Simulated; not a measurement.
# I6S2Hf, a composed functional: a self-consistent calculation at fixed positions

Program: an electronic-structure code (development build), plane waves with its own PAW datasets. The cell is a known structure type with other elements put in, at an estimated volume. It was generated, and needn't be a real material.

## Input

Lengths are in Å, energies in eV and positions fractional. Keys for the starting density, mixing and convergence are left out.

```yaml
crystal:
  lattice:
    - [0.0, 5.570403, 5.570403]
    - [5.570403, 0.0, 5.570403]
    - [5.570403, 5.570403, 0.0]
  atoms:
    - { symbol: I, position: [0.75, 0.25, 0.25] }
    - { symbol: I, position: [0.25, 0.75, 0.25] }
    - { symbol: I, position: [0.25, 0.75, 0.75] }
    - { symbol: I, position: [0.75, 0.25, 0.75] }
    - { symbol: I, position: [0.25, 0.25, 0.75] }
    - { symbol: I, position: [0.75, 0.75, 0.25] }
    - { symbol: S, position: [0.25, 0.25, 0.25] }
    - { symbol: S, position: [0.75, 0.75, 0.75] }
    - { symbol: Hf, position: [0.0, 0.0, 0.0] }
kpoints:
  mp_grid: { grid: [3, 3, 3], shift: [0.0, 0.0, 0.0] }
magnetization:
  spin_polarized: false
scf:
  occupations: { method: fermi_dirac }
  lower_state_search: "off"
hamiltonian:
  pseudopotentials: { kind: paw }
  xc: { exchange: r2scan, correlation: pbe }
basis:
  ecutwfc: 500
```

## Result

- Free energy: -62705.7729 eV per cell, -6967.3081 eV per atom (its zero depends on the PAW datasets)
- Energy extrapolated to zero smearing: -62705.5017 eV per cell
- Valence electrons: 140
- k-points at the start of the run: 4
- Spin: not polarised

Electrons near each atom are the smooth valence density's integral over a sphere (radii in Å: I 1.40, S 1.32, Hf 1.40). The spheres may overlap, only waves up to 11 Å⁻¹ are summed, and the values aren't ionic charges.

| Atom | Electrons |
|---|---|
| I 1 | 15.05 |
| I 2 | 15.05 |
| I 3 | 15.05 |
| I 4 | 15.05 |
| I 5 | 15.05 |
| I 6 | 15.05 |
| S 7 | 4.75 |
| S 8 | 4.75 |
| Hf 9 | 23.85 |

Long-wave Fourier components of the smooth valence density, as its integral over the cell times exp(-iG·r), in electrons:

| h k l | d, Å | Re | Im |
|---|---|---|---|
| 0 0 1 | 6.432 | 23.3 | 0.00 |
| 0 1 0 | 6.432 | 23.3 | 0.00 |
| 1 0 0 | 6.432 | 23.3 | 0.00 |
| 1 1 1 | 6.432 | 23.3 | 0.00 |
| 0 1 1 | 5.570 | 41.5 | 0.00 |
| 1 0 1 | 5.570 | 41.5 | 0.00 |
| 1 1 0 | 5.570 | 41.5 | 0.00 |
| 0 1 -1 | 3.939 | 2.65 | 0.00 |
| 1 0 -1 | 3.939 | 2.65 | 0.00 |
| 1 1 2 | 3.939 | 2.65 | 0.00 |
| 1 2 1 | 3.939 | 2.65 | 0.00 |
| 1 -1 0 | 3.939 | 2.65 | 0.00 |
| 2 1 1 | 3.939 | 2.65 | 0.00 |
| 0 1 2 | 3.359 | 18.5 | 0.00 |

This state isn't known to be the ground state.
